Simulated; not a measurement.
# In3Ru3Dy3, PBE: a self-consistent calculation at fixed positions

Program: an electronic-structure code (development build), plane waves with its own PAW datasets. The cell is a known structure type with other elements put in, then strained and with its atoms displaced. It was generated, and needn't be a real material.

## Input

Lengths are in Å, energies in eV and positions fractional. Keys for the starting density, mixing and convergence are left out.

```yaml
crystal:
  lattice:
    - [7.556269, 0.003167, 0.113335]
    - [-3.775392, 6.335368, -0.02055]
    - [0.058883, 0.021668, 3.864601]
  atoms:
    - { symbol: In, position: [0.241498, 0.004423, 0.005373] }
    - { symbol: In, position: [0.75501, 0.759011, 0.995883] }
    - { symbol: In, position: [0.990355, 0.246877, 0.990971] }
    - { symbol: Ru, position: [0.01155, 0.00622, 0.508364] }
    - { symbol: Ru, position: [0.336146, 0.674208, 0.005678] }
    - { symbol: Ru, position: [0.656486, 0.322126, 0.009261] }
    - { symbol: Dy, position: [0.587815, 0.004706, 0.49596] }
    - { symbol: Dy, position: [0.41993, 0.413056, 0.480996] }
    - { symbol: Dy, position: [0.004713, 0.577046, 0.490401] }
kpoints:
  mp_grid: { grid: [3, 3, 5], shift: [0.0, 0.0, 0.0] }
magnetization:
  spin_polarized: false
scf:
  occupations: { method: fermi_dirac }
  lower_state_search: "off"
hamiltonian:
  pseudopotentials: { kind: paw }
  xc: pbe
basis:
  ecutwfc: 420
```

## Result

- Free energy: -66237.0899 eV per cell, -7359.6767 eV per atom (its zero depends on the PAW datasets)
- Energy extrapolated to zero smearing: -66235.9653 eV per cell
- Valence electrons: 147
- k-points at the start of the run: 23
- Spin: not polarised

Electrons near each atom are the smooth valence density's integral over a sphere (radii in Å: In 1.40, Ru 1.40, Dy 1.40). The spheres may overlap, only waves up to 11 Å⁻¹ are summed, and the values aren't ionic charges.

| Atom | Electrons |
|---|---|
| In 1 | 11.74 |
| In 2 | 11.67 |
| In 3 | 11.71 |
| Ru 4 | 15.36 |
| Ru 5 | 15.09 |
| Ru 6 | 15.14 |
| Dy 7 | 18.02 |
| Dy 8 | 17.99 |
| Dy 9 | 17.98 |

Long-wave Fourier components of the smooth valence density, as its integral over the cell times exp(-iG·r), in electrons:

| h k l | d, Å | Re | Im |
|---|---|---|---|
| 1 0 0 | 6.490 | -1.67 | -0.48 |
| 1 -1 0 | 6.487 | -2.27 | -0.04 |
| 0 1 0 | 6.337 | 0.54 | -2.52 |
| 0 0 1 | 3.863 | -5.13 | -3.07 |
| 2 -1 0 | 3.777 | 5.46 | -8.98 |
| 1 1 0 | 3.688 | 8.73 | 10.1 |
| 1 -2 0 | 3.686 | 10.8 | 8.65 |
| 1 0 1 | 3.367 | -4.17 | 3.29 |
| 1 -1 1 | 3.349 | -3.75 | 0.89 |
| 0 1 1 | 3.315 | -1.73 | 3.70 |
| 1 -1 -1 | 3.290 | -1.28 | -0.46 |
| 0 1 -1 | 3.282 | -0.87 | -1.33 |
| 1 0 -1 | 3.274 | -2.23 | -1.65 |
| 2 0 0 | 3.245 | 19.8 | -2.74 |

This state isn't known to be the ground state.
